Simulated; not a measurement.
# AlCl2Cu, a composed functional: a self-consistent calculation at fixed positions

Program: an electronic-structure code (development build), plane waves with its own PAW datasets. The cell is a known structure type with other elements put in, then strained and with its atoms displaced. It was generated, and needn't be a real material.

## Input

Lengths are in Å, energies in eV and positions fractional. Keys for the starting density, mixing and convergence are left out.

```yaml
crystal:
  lattice:
    - [-0.01119, -1.944568, 3.02427]
    - [0.825673, -1.347192, -2.806007]
    - [6.362539, 1.416859, 2.821015]
  atoms:
    - { symbol: Al, position: [0.527695, 0.493366, 0.487613] }
    - { symbol: Cl, position: [0.854099, 0.168173, 0.369846] }
    - { symbol: Cl, position: [0.092938, 0.865189, 0.653858] }
    - { symbol: Cu, position: [0.987559, 0.003319, 0.012173], spin: 1.0 }
kpoints:
  mp_grid: { grid: [4, 4, 2], shift: [0, 0, 0] }
magnetization:
  spin_polarized: true
scf:
  occupations: { method: methfessel_paxton, width: 0.0911 }
hamiltonian:
  pseudopotentials: { kind: paw }
  xc:
    exchange: pbe
    correlation: pbe
    exx: [{ coeff: 0.308, omega: 1.128 }, { coeff: 0.033 }]
basis:
  ecutwfc: 420
```

## Result

The hybrid ran on the mesh above. Its free energy and density were then corrected to a 6×6×3 mesh, by adding the change that a PBE run showed between the two meshes.

- Free energy: -9318.5050 eV per cell, -2329.6262 eV per atom (its zero depends on the PAW datasets)
- Valence electrons: 36
- k-points at the start of the run: 20
- Spin: collinear, with every site's spin moment under 0.01 μB

Electrons near each atom are the smooth valence density's integral over a sphere (radii in Å: Al 1.40, Cl 1.28, Cu 1.40). The spheres may overlap, only waves up to 11 Å⁻¹ are summed, and the values aren't ionic charges.

| Atom | Electrons |
|---|---|
| Al 1 | 3.55 |
| Cl 2 | 6.74 |
| Cl 3 | 6.54 |
| Cu 4 | 18.18 |

Long-wave Fourier components of the smooth valence density, as its integral over the cell times exp(-iG·r), in electrons:

| h k l | d, Å | Re | Im |
|---|---|---|---|
| 0 0 1 | 6.886 | 8.24 | -0.96 |
| 0 0 2 | 3.443 | 14.6 | -2.01 |
| 1 0 0 | 3.066 | 19.3 | 2.12 |
| 1 0 1 | 2.964 | 15.4 | 0.03 |
| 1 -1 1 | 2.890 | 19.5 | 1.54 |
| 1 -1 0 | 2.850 | 13.6 | 1.07 |
| 0 1 0 | 2.760 | 17.3 | -0.72 |
| 1 0 -1 | 2.661 | 8.32 | 0.63 |
| 0 1 -1 | 2.658 | 15.5 | 0.75 |
| 1 -1 2 | 2.512 | 8.63 | -1.42 |
| 0 1 1 | 2.475 | 8.37 | -0.35 |
| 1 0 2 | 2.474 | 8.89 | -1.08 |
| 1 -1 -1 | 2.434 | 9.73 | 1.19 |
| 0 0 3 | 2.295 | 15.8 | -3.79 |

This state isn't known to be the ground state.
